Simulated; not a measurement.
# HoNi2Os3, HSE06: a self-consistent calculation at fixed positions

Program: an electronic-structure code (development build), plane waves with its own PAW datasets. The cell is a known structure type with other elements put in, at an estimated volume. It was generated, and needn't be a real material.

## Input

Lengths are in Å, energies in eV and positions fractional. Keys for the starting density, mixing and convergence are left out.

```yaml
crystal:
  lattice:
    - [5.84408356, 0.0, 0.0]
    - [-2.92204229, 5.06112692, 0.0]
    - [0.0, 0.0, 3.14901182]
  atoms:
    - { symbol: Ho, position: [0.0, 0.0, 0.0] }
    - { symbol: Ni, position: [0.3333, 0.6667, 0.0] }
    - { symbol: Ni, position: [0.6666, 0.3333, 0.0] }
    - { symbol: Os, position: [0.5, 0.0, 0.5] }
    - { symbol: Os, position: [0.5, 0.5, 0.5] }
    - { symbol: Os, position: [0.0, 0.5, 0.5] }
kpoints:
  mp_grid: { grid: [2, 2, 4], shift: [0, 0, 0] }
magnetization:
  spin_polarized: false
scf:
  occupations: { method: fermi_dirac, width: 0.1415 }
hamiltonian:
  pseudopotentials: { kind: paw }
  xc: hse06
basis:
  ecutwfc: 420
```

## Result

The hybrid ran on the mesh above. Its free energy and density were then corrected to a 4×4×6 mesh, by adding the change that a PBE run showed between the two meshes.

- Free energy: -57142.8868 eV per cell, -9523.8145 eV per atom (its zero depends on the PAW datasets)
- Valence electrons: 105
- Spin: not polarised

Electrons near each atom are the smooth valence density's integral over a sphere (radii in Å: Ho 1.40, Ni 1.38, Os 1.40). The spheres may overlap, only waves up to 11 Å⁻¹ are summed, and the values aren't ionic charges.

| Atom | Electrons |
|---|---|
| Ho 1 | 18.70 |
| Ni 2 | 19.00 |
| Ni 3 | 19.00 |
| Os 4 | 15.03 |
| Os 5 | 15.03 |
| Os 6 | 15.03 |

Long-wave Fourier components of the smooth valence density, as its integral over the cell times exp(-iG·r), in electrons:

| h k l | d, Å | Re | Im |
|---|---|---|---|
| 0 1 0 | 5.061 | -11.7 | 0.00 |
| 1 -1 0 | 5.061 | -11.7 | -0.01 |
| 1 0 0 | 5.061 | -11.7 | -0.01 |
| 0 0 1 | 3.149 | 13.2 | 0.00 |
| 1 1 0 | 2.922 | 31.1 | 0.01 |
| 1 -2 0 | 2.922 | 31.1 | 0.01 |
| 2 -1 0 | 2.922 | 31.1 | 0.02 |
| 0 1 1 | 2.674 | 7.42 | 0.00 |
| 0 1 -1 | 2.674 | 7.44 | 0.00 |
| 1 0 1 | 2.674 | 7.41 | 0.00 |
| 1 0 -1 | 2.674 | 7.43 | 0.00 |
| 1 -1 1 | 2.674 | 7.43 | 0.00 |
| 1 -1 -1 | 2.674 | 7.43 | 0.00 |
| 0 2 0 | 2.531 | 21.4 | 0.00 |

This state isn't known to be the ground state.
